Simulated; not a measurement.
# ZnBr2, PBE: a self-consistent calculation at fixed positions

Program: an electronic-structure code (development build), plane waves with its own PAW datasets. The cell matches entry 9009135 of the Crystallography Open Database, at 1.042 times its volume per atom.

## Input

Lengths are in Å, energies in eV and positions fractional. Keys for the starting density, mixing and convergence are left out.

```yaml
crystal:
  lattice:
    - [3.974766, 0.0, 0.0]
    - [-1.987383, 3.442248, 0.0]
    - [0.0, -2.294829, 6.330554]
  atoms:
    - { symbol: Zn, position: [0.0, 0.0, 0.0] }
    - { symbol: Br, position: [0.25, 0.5, 0.75] }
    - { symbol: Br, position: [0.75, 0.5, 0.25] }
kpoints:
  mp_grid: { grid: [5, 6, 3], shift: [0.5, 0.5, 0.0] }
magnetization:
  spin_polarized: false
scf:
  occupations: { method: fermi_dirac, width: 0.0971 }
  lower_state_search: "off"
hamiltonian:
  pseudopotentials: { kind: paw }
  xc: pbe
basis:
  ecutwfc: 420
```

## Result

- Free energy: -8887.6078 eV per cell, -2962.5359 eV per atom (its zero depends on the PAW datasets)
- Energy extrapolated to zero smearing: -8887.6078 eV per cell
- Valence electrons: 26
- k-points at the start of the run: 45
- Spin: not polarised

Electrons near each atom are the smooth valence density's integral over a sphere (radii in Å: Zn 1.40, Br 1.40). The spheres may overlap, only waves up to 11 Å⁻¹ are summed, and the values aren't ionic charges.

| Atom | Electrons |
|---|---|
| Zn 1 | 10.75 |
| Br 2 | 5.99 |
| Br 3 | 5.99 |

Long-wave Fourier components of the smooth valence density, as its integral over the cell times exp(-iG·r), in electrons:

| h k l | d, Å | Re | Im |
|---|---|---|---|
| 0 0 1 | 6.331 | 10.8 | 0.00 |
| 0 1 -1 | 3.387 | 8.83 | 0.00 |
| 1 0 0 | 3.387 | 8.83 | 0.00 |
| 1 -1 0 | 3.387 | 8.83 | 0.00 |
| 0 1 0 | 3.236 | 2.18 | 0.00 |
| 1 0 -1 | 3.236 | 2.18 | 0.00 |
| 1 -1 1 | 3.236 | 2.18 | 0.00 |
| 0 0 2 | 3.165 | 2.37 | 0.00 |
| 0 1 -2 | 2.787 | 12.9 | 0.00 |
| 1 0 1 | 2.787 | 12.9 | 0.00 |
| 1 -1 -1 | 2.787 | 12.9 | 0.00 |
| 0 1 1 | 2.551 | 7.54 | 0.00 |
| 1 0 -2 | 2.551 | 7.54 | 0.00 |
| 1 -1 2 | 2.551 | 7.54 | 0.00 |

This state isn't known to be the ground state.
